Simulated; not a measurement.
# Cs2ZnNaF6, B3LYP5: a self-consistent calculation at fixed positions

Program: an electronic-structure code (development build), plane waves with its own PAW datasets. The cell is a known structure type with other elements put in, at an estimated volume. It was generated, and needn't be a real material.

## Input

Lengths are in Å, energies in eV and positions fractional. Keys for the starting density, mixing and convergence are left out.

```yaml
crystal:
  lattice:
    - [0.0, 4.311786, 4.311786]
    - [4.311786, 0.0, 4.311786]
    - [4.311786, 4.311786, 0.0]
  atoms:
    - { symbol: Cs, position: [0.25, 0.25, 0.25] }
    - { symbol: Cs, position: [0.75, 0.75, 0.75] }
    - { symbol: Zn, position: [0.0, 0.0, 0.0] }
    - { symbol: Na, position: [0.5, 0.5, 0.5] }
    - { symbol: F, position: [0.771, 0.229, 0.229] }
    - { symbol: F, position: [0.229, 0.771, 0.229] }
    - { symbol: F, position: [0.229, 0.771, 0.771] }
    - { symbol: F, position: [0.771, 0.229, 0.771] }
    - { symbol: F, position: [0.229, 0.229, 0.771] }
    - { symbol: F, position: [0.771, 0.771, 0.229] }
kpoints:
  mp_grid: { grid: [2, 2, 2], shift: [0, 0, 0] }
magnetization:
  spin_polarized: false
scf:
  occupations: { method: fermi_dirac }
hamiltonian:
  pseudopotentials: { kind: paw }
  xc: b3lyp5
basis:
  ecutwfc: 420
```

## Result

The hybrid ran on the mesh above. Its free energy and density were then corrected to a 4×4×4 mesh, by adding the change that a BLYP run showed between the two meshes.

- Free energy: -21040.4697 eV per cell, -2104.0470 eV per atom (its zero depends on the PAW datasets)
- Valence electrons: 81
- k-points at the start of the run: 3
- Spin: not polarised

Electrons near each atom are the smooth valence density's integral over a sphere (radii in Å: Cs 1.40, Zn 1.40, Na 1.40, F 0.96). The spheres may overlap, only waves up to 11 Å⁻¹ are summed, and the values aren't ionic charges.

| Atom | Electrons |
|---|---|
| Cs 1 | 6.76 |
| Cs 2 | 6.76 |
| Zn 3 | 11.89 |
| Na 4 | 8.32 |
| F 5 | 6.70 |
| F 6 | 6.70 |
| F 7 | 6.70 |
| F 8 | 6.70 |
| F 9 | 6.70 |
| F 10 | 6.70 |

Long-wave Fourier components of the smooth valence density, as its integral over the cell times exp(-iG·r), in electrons:

| h k l | d, Å | Re | Im |
|---|---|---|---|
| 0 0 1 | 4.979 | 7.45 | 0.00 |
| 0 1 0 | 4.979 | 7.45 | 0.00 |
| 1 0 0 | 4.979 | 7.45 | 0.00 |
| 1 1 1 | 4.979 | 7.45 | 0.00 |
| 0 1 1 | 4.312 | 19.9 | 0.00 |
| 1 0 1 | 4.312 | 19.9 | 0.00 |
| 1 1 0 | 4.312 | 19.9 | 0.00 |
| 1 2 1 | 3.049 | 10.9 | 0.00 |
| 2 1 1 | 3.049 | 10.9 | 0.00 |
| 0 1 -1 | 3.049 | 10.9 | 0.00 |
| 1 0 -1 | 3.049 | 10.9 | 0.00 |
| 1 1 2 | 3.049 | 10.9 | 0.00 |
| 1 -1 0 | 3.049 | 10.9 | 0.00 |
| 0 1 2 | 2.600 | 0.17 | 0.00 |

This state isn't known to be the ground state.
